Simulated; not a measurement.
# Pr4Sn2Se10, PBEsol: a self-consistent calculation at fixed positions

Program: an electronic-structure code (development build), plane waves with its own PAW datasets. The cell is a known structure type with other elements put in, then strained and with its atoms displaced. It was generated, and needn't be a real material.

## Input

Lengths are in Å, energies in eV and positions fractional. Keys for the starting density, mixing and convergence are left out.

```yaml
crystal:
  lattice:
    - [8.315938, -0.003784, 0.009301]
    - [-0.005427, 11.936081, 0.03065]
    - [0.004694, 0.010785, 4.208358]
  atoms:
    - { symbol: Pr, position: [0.444273, 0.177844, 0.509796] }
    - { symbol: Pr, position: [0.573972, 0.824039, 0.533213] }
    - { symbol: Pr, position: [0.934783, 0.324693, 0.510772] }
    - { symbol: Pr, position: [0.064365, 0.67779, 0.49127] }
    - { symbol: Sn, position: [0.997384, 0.005031, 0.005364] }
    - { symbol: Sn, position: [0.503319, 0.49183, 0.001968] }
    - { symbol: Se, position: [0.806795, 0.077067, 0.48399] }
    - { symbol: Se, position: [0.193495, 0.922587, 0.502271] }
    - { symbol: Se, position: [0.3118, 0.439551, 0.513118] }
    - { symbol: Se, position: [0.686701, 0.572321, 0.507876] }
    - { symbol: Se, position: [0.141723, 0.193188, 0.002741] }
    - { symbol: Se, position: [0.843141, 0.798338, 0.966193] }
    - { symbol: Se, position: [0.657005, 0.300118, 0.003151] }
    - { symbol: Se, position: [0.347836, 0.697492, 0.017078] }
    - { symbol: Se, position: [0.496664, 0.006747, 0.972145] }
    - { symbol: Se, position: [0.000362, 0.498316, 0.962331] }
kpoints:
  mp_grid: { grid: [2, 2, 4], shift: [0.5, 0.5, 0.0] }
magnetization:
  spin_polarized: false
scf:
  occupations: { method: fermi_dirac }
  lower_state_search: "off"
hamiltonian:
  pseudopotentials: { kind: paw }
  xc: pbesol
basis:
  ecutwfc: 420
```

## Result

- Free energy: -93525.8775 eV per cell, -5845.3673 eV per atom (its zero depends on the PAW datasets)
- Energy extrapolated to zero smearing: -93524.8816 eV per cell
- Valence electrons: 240
- k-points at the start of the run: 8
- Spin: not polarised

Electrons near each atom are the smooth valence density's integral over a sphere (radii in Å: Pr 1.40, Sn 1.40, Se 1.40). The spheres may overlap, only waves up to 11 Å⁻¹ are summed, and the values aren't ionic charges.

| Atom | Electrons |
|---|---|
| Pr 1 | 10.32 |
| Pr 2 | 10.31 |
| Pr 3 | 10.32 |
| Pr 4 | 10.30 |
| Sn 5 | 12.18 |
| Sn 6 | 12.22 |
| Se 7 | 14.97 |
| Se 8 | 14.91 |
| Se 9 | 14.97 |
| Se 10 | 14.95 |
| Se 11 | 15.06 |
| Se 12 | 15.03 |
| Se 13 | 15.07 |
| Se 14 | 15.00 |
| Se 15 | 15.00 |
| Se 16 | 15.02 |

Long-wave Fourier components of the smooth valence density, as its integral over the cell times exp(-iG·r), in electrons:

| h k l | d, Å | Re | Im |
|---|---|---|---|
| 0 1 0 | 11.936 | -0.72 | -0.60 |
| 1 0 0 | 8.316 | -0.19 | 2.40 |
| 1 -1 0 | 6.826 | 5.46 | 0.76 |
| 1 1 0 | 6.820 | 10.5 | -0.06 |
| 0 2 0 | 5.968 | 17.8 | -3.09 |
| 1 -2 0 | 4.851 | -3.32 | -3.15 |
| 1 2 0 | 4.846 | -0.42 | -3.72 |
| 0 0 1 | 4.208 | 13.7 | 8.64 |
| 2 0 0 | 4.158 | 13.0 | -1.40 |
| 0 3 0 | 3.979 | -5.29 | -4.88 |
| 0 1 1 | 3.975 | -1.21 | -3.79 |
| 0 1 -1 | 3.962 | 3.45 | -1.12 |
| 2 -1 0 | 3.928 | 10.2 | 4.13 |
| 2 1 0 | 3.925 | -10.5 | -5.27 |

This state isn't known to be the ground state.
